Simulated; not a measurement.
# RbHgN3O5, PBE: a self-consistent calculation at fixed positions

Program: an electronic-structure code (development build), plane waves with its own PAW datasets. The cell is a crystal's, with a point defect. It was generated, and needn't be a real material.

## Input

Lengths are in Å, energies in eV and positions fractional. Keys for the starting density, mixing and convergence are left out.

```yaml
crystal:
  lattice:
    - [5.095513, -0.028606, -0.077506]
    - [-0.028606, 5.359959, -0.009935]
    - [-0.077506, -0.009935, 5.227655]
  atoms:
    - { symbol: Rb, position: [0.012219, 0.016174, 0.001065] }
    - { symbol: Hg, position: [0.497444, 0.496254, 0.50029] }
    - { symbol: "N", position: [0.981726, 0.494652, 0.483825] }
    - { symbol: "N", position: [0.498382, 0.00496, 0.499347] }
    - { symbol: "N", position: [0.506074, 0.494408, 0.988174] }
    - { symbol: O, position: [0.00229, 0.230178, 0.498065] }
    - { symbol: O, position: [0.990033, 0.762078, 0.501874] }
    - { symbol: O, position: [0.499982, 0.006612, 0.245566] }
    - { symbol: O, position: [0.497824, 0.998636, 0.779811] }
    - { symbol: O, position: [0.239316, 0.501014, 0.997601] }
kpoints:
  mp_grid: { grid: [4, 4, 4], shift: [0.5, 0.5, 0.5] }
magnetization:
  spin_polarized: false
scf:
  occupations: { method: fermi_dirac }
hamiltonian:
  pseudopotentials: { kind: paw }
  xc: pbe
basis:
  ecutwfc: 420
```

## Result

- Free energy: -21050.5643 eV per cell, -2105.0564 eV per atom (its zero depends on the PAW datasets)
- Energy extrapolated to zero smearing: -21050.3677 eV per cell
- Valence electrons: 74
- k-points at the start of the run: 32
- Spin: not polarised

Electrons near each atom are the smooth valence density's integral over a sphere (radii in Å: Rb 1.40, Hg 1.40, N 1.02, O 0.95). The spheres may overlap, only waves up to 11 Å⁻¹ are summed, and the values aren't ionic charges.

| Atom | Electrons |
|---|---|
| Rb 1 | 7.50 |
| Hg 2 | 18.47 |
| N 3 | 4.99 |
| N 4 | 5.13 |
| N 5 | 4.77 |
| O 6 | 5.55 |
| O 7 | 5.53 |
| O 8 | 5.68 |
| O 9 | 5.48 |
| O 10 | 5.67 |

Long-wave Fourier components of the smooth valence density, as its integral over the cell times exp(-iG·r), in electrons:

| h k l | d, Å | Re | Im |
|---|---|---|---|
| 0 1 0 | 5.360 | -8.06 | -1.63 |
| 0 0 1 | 5.226 | -18.5 | -0.13 |
| 1 0 0 | 5.094 | -14.0 | -5.28 |
| 0 1 -1 | 3.749 | 11.7 | -0.04 |
| 0 1 1 | 3.734 | 10.9 | -0.12 |
| 1 -1 0 | 3.713 | 7.61 | 3.80 |
| 1 0 -1 | 3.704 | 5.51 | -4.77 |
| 1 1 0 | 3.672 | 6.80 | 4.02 |
| 1 0 1 | 3.594 | 5.67 | -6.03 |
| 1 -1 -1 | 3.054 | -1.35 | 4.04 |
| 1 1 -1 | 3.040 | -0.88 | 2.77 |
| 1 -1 1 | 3.000 | -1.65 | 5.31 |
| 1 1 1 | 2.970 | -0.84 | 4.05 |
| 0 2 0 | 2.680 | 27.1 | -0.67 |

This state isn't known to be the ground state.
